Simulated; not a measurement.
# Ir4Er2, PBE: a self-consistent calculation at fixed positions

Program: an electronic-structure code (development build), plane waves with its own PAW datasets. The cell is strained, with displaced atoms. It was generated, and needn't be a real material.

## Input

Lengths are in Å, energies in eV and positions fractional. Keys for the starting density, mixing and convergence are left out.

```yaml
crystal:
  lattice:
    - [-0.015266, 3.781107, 3.814813]
    - [3.793822, -0.018593, 3.818141]
    - [3.781475, 3.772088, -0.006247]
  atoms:
    - { symbol: Ir, position: [0.625968, 0.630506, 0.629436] }
    - { symbol: Ir, position: [0.158651, 0.610171, 0.619568] }
    - { symbol: Ir, position: [0.623701, 0.671499, 0.08994] }
    - { symbol: Ir, position: [0.594773, 0.13927, 0.588173] }
    - { symbol: Er, position: [0.976119, 0.01141, 0.010186] }
    - { symbol: Er, position: [0.25836, 0.228159, 0.262878] }
kpoints:
  mp_grid: { grid: [4, 4, 4], shift: [0.0, 0.0, 0.0] }
magnetization:
  spin_polarized: true
scf:
  occupations: { method: fermi_dirac }
hamiltonian:
  pseudopotentials: { kind: paw }
  xc: pbe
basis:
  ecutwfc: 420
```

## Result

- Free energy: -71919.5235 eV per cell, -11986.5873 eV per atom (its zero depends on the PAW datasets)
- Energy extrapolated to zero smearing: -71919.3642 eV per cell
- Valence electrons: 112
- k-points at the start of the run: 36
- Spin: collinear
- Total spin moment of the cell: about 5.3 μB

Electrons near each atom are the smooth valence density's integral over a sphere (radii in Å: Ir 1.40, Er 1.40). The spheres may overlap, only waves up to 11 Å⁻¹ are summed, and the values aren't ionic charges. The spin moments are the program's own, from other spheres that don't overlap.

| Atom | Electrons | Spin moment, μB |
|---|---|---|
| Ir 1 | 16.12 | 0.02 |
| Ir 2 | 16.12 | 0.01 |
| Ir 3 | 16.09 | 0.02 |
| Ir 4 | 16.18 | 0.02 |
| Er 5 | 20.00 | 2.63 |
| Er 6 | 20.03 | 2.63 |

Long-wave Fourier components of the smooth valence density, as its integral over the cell times exp(-iG·r), in electrons:

| h k l | d, Å | Re | Im |
|---|---|---|---|
| 0 1 0 | 4.401 | 3.16 | 0.73 |
| 1 0 0 | 4.396 | -5.80 | -0.08 |
| 0 0 1 | 4.382 | -2.50 | -0.40 |
| 1 1 1 | 4.373 | 1.86 | -2.38 |
| 1 1 0 | 3.820 | -3.68 | 0.26 |
| 0 1 1 | 3.795 | -0.19 | -3.21 |
| 1 0 1 | 3.786 | 4.01 | 4.20 |
| 1 0 -1 | 2.693 | 26.8 | 7.13 |
| 0 1 -1 | 2.692 | 27.9 | 10.5 |
| 1 2 1 | 2.691 | 26.2 | -3.11 |
| 1 -1 0 | 2.690 | 26.4 | 3.51 |
| 2 1 1 | 2.686 | 25.6 | 8.72 |
| 1 1 2 | 2.671 | 25.2 | 2.02 |
| 1 2 0 | 2.303 | 21.5 | 18.0 |

This state isn't known to be the ground state. An open f shell has many self-consistent states, and a run often ends in a higher one.
